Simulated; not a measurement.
# Tm2S4Li2, r2SCAN: a self-consistent calculation at fixed positions

Program: an electronic-structure code (development build), plane waves with its own PAW datasets. The cell is a known structure type with other elements put in, at an estimated volume. It was generated, and needn't be a real material.

## Input

Lengths are in Å, energies in eV and positions fractional. Keys for the starting density, mixing and convergence are left out.

```yaml
crystal:
  lattice:
    - [7.62444773, 0.0, 0.0]
    - [-1.90611244, 3.30148858, 0.0]
    - [-1.90611244, 1.10049653, 6.39725873]
  atoms:
    - { symbol: Tm, position: [0.0, 0.0, 0.0], spin: 2.0 }
    - { symbol: Tm, position: [0.5, 0.0, 0.0], spin: -2.0 }
    - { symbol: S, position: [0.128705, 0.74259, 0.77223], spin: 0.0 }
    - { symbol: S, position: [0.628705, 0.74259, 0.77223], spin: 0.0 }
    - { symbol: S, position: [0.371295, 0.25741, 0.22777], spin: 0.0 }
    - { symbol: S, position: [0.871295, 0.25741, 0.22777], spin: 0.0 }
    - { symbol: Li, position: [0.25, 0.5, 0.5], spin: 0.0 }
    - { symbol: Li, position: [0.75, 0.5, 0.5], spin: 0.0 }
kpoints:
  mp_grid: { grid: [3, 6, 3], shift: [0.5, 0.5, 0.0] }
magnetization:
  spin_polarized: true
scf:
  occupations: { method: fermi_dirac }
hamiltonian:
  pseudopotentials: { kind: paw }
  xc: r2scan
basis:
  ecutwfc: 500
```

## Result

- Free energy: -29895.2481 eV per cell, -3736.9060 eV per atom (its zero depends on the PAW datasets)
- Energy extrapolated to zero smearing: -29895.2416 eV per cell
- Valence electrons: 76
- k-points at the start of the run: 27
- Spin: collinear
- Total spin moment of the cell: about 0.0 μB

Electrons near each atom are the smooth valence density's integral over a sphere (radii in Å: Tm 1.40, S 1.32, Li 1.40). The spheres may overlap, only waves up to 11 Å⁻¹ are summed, and the values aren't ionic charges. The spin moments are the program's own, from other spheres that don't overlap.

| Atom | Electrons | Spin moment, μB |
|---|---|---|
| Tm 1 | 20.84 | 1.88 |
| Tm 2 | 20.84 | -1.88 |
| S 3 | 5.49 | 0.01 |
| S 4 | 5.49 | -0.01 |
| S 5 | 5.49 | -0.01 |
| S 6 | 5.49 | 0.01 |
| Li 7 | 2.43 | 0.00 |
| Li 8 | 2.43 | 0.00 |

Long-wave Fourier components of the smooth valence density, as its integral over the cell times exp(-iG·r), in electrons:

| h k l | d, Å | Re | Im |
|---|---|---|---|
| 0 0 1 | 6.397 | 39.0 | 0.00 |
| 0 1 0 | 3.254 | 28.3 | 0.00 |
| 2 -1 -1 | 3.254 | 28.3 | 0.00 |
| 2 0 0 | 3.254 | 28.3 | 0.00 |
| 0 0 2 | 3.199 | 24.6 | 0.00 |
| 0 1 1 | 3.122 | 24.1 | 0.00 |
| 2 -1 0 | 3.122 | 24.1 | 0.00 |
| 2 0 -1 | 3.122 | 24.1 | 0.00 |
| 2 -1 -2 | 2.720 | 41.6 | 0.00 |
| 0 1 -1 | 2.720 | 41.6 | 0.00 |
| 2 0 1 | 2.720 | 41.6 | 0.00 |
| 0 1 2 | 2.503 | 22.7 | 0.00 |
| 2 -1 1 | 2.503 | 22.7 | 0.00 |
| 2 0 -2 | 2.503 | 22.6 | 0.00 |

This state isn't known to be the ground state. An open f shell has many self-consistent states, and a run often ends in a higher one.
